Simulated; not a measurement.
# LaPb3, a composed functional: a self-consistent calculation at fixed positions

Program: an electronic-structure code (development build), plane waves with its own PAW datasets. The cell is a known structure type with other elements put in, then strained and with its atoms displaced. It was generated, and needn't be a real material.

## Input

Lengths are in Å, energies in eV and positions fractional. Keys for the starting density, mixing and convergence are left out.

```yaml
crystal:
  lattice:
    - [4.890913, -0.042958, -0.005215]
    - [-0.042958, 4.978959, -0.031131]
    - [-0.005215, -0.031131, 5.013736]
  atoms:
    - { symbol: La, position: [0.992206, 0.019543, 0.998187] }
    - { symbol: Pb, position: [0.995621, 0.516363, 0.510154] }
    - { symbol: Pb, position: [0.482734, 0.00213, 0.519133] }
    - { symbol: Pb, position: [0.516039, 0.51535, 0.997967] }
kpoints:
  mp_grid: { grid: [2, 2, 2], shift: [0, 0, 0] }
magnetization:
  spin_polarized: false
scf:
  occupations: { method: cold, width: 0.02 }
hamiltonian:
  pseudopotentials: { kind: paw }
  xc:
    exchange: pbe
    correlation: pbe
    exx: { coeff: 0.443, omega: 0.208 }
basis:
  ecutwfc: 420
```

## Result

The hybrid ran on the mesh above. Its free energy and density were then corrected to a 4×4×4 mesh, by adding the change that a PBE run showed between the two meshes.

- Free energy: -41998.7500 eV per cell, -10499.6875 eV per atom (its zero depends on the PAW datasets)
- Valence electrons: 53
- k-points at the start of the run: 8
- Spin: not polarised

Electrons near each atom are the smooth valence density's integral over a sphere (radii in Å: La 1.40, Pb 1.40). The spheres may overlap, only waves up to 11 Å⁻¹ are summed, and the values aren't ionic charges.

| Atom | Electrons |
|---|---|
| La 1 | 8.09 |
| Pb 2 | 12.02 |
| Pb 3 | 12.04 |
| Pb 4 | 12.01 |

Long-wave Fourier components of the smooth valence density, as its integral over the cell times exp(-iG·r), in electrons:

| h k l | d, Å | Re | Im |
|---|---|---|---|
| 0 0 1 | 5.013 | -3.62 | 2.24 |
| 0 1 0 | 4.978 | -3.56 | 1.13 |
| 1 0 0 | 4.890 | -3.59 | 0.57 |
| 0 1 -1 | 3.555 | -3.75 | -1.00 |
| 1 -1 0 | 3.519 | -3.74 | -1.39 |
| 0 1 1 | 3.511 | -3.86 | -0.08 |
| 1 0 -1 | 3.505 | -3.93 | 2.33 |
| 1 0 1 | 3.497 | -3.80 | 1.29 |
| 1 1 0 | 3.459 | -3.96 | -2.20 |
| 1 -1 1 | 2.890 | 25.1 | 1.20 |
| 1 -1 -1 | 2.871 | 24.6 | 3.52 |
| 1 1 -1 | 2.861 | 24.5 | -0.35 |
| 1 1 1 | 2.833 | 24.3 | -2.66 |
| 0 0 2 | 2.507 | 20.5 | -1.98 |

This state isn't known to be the ground state.
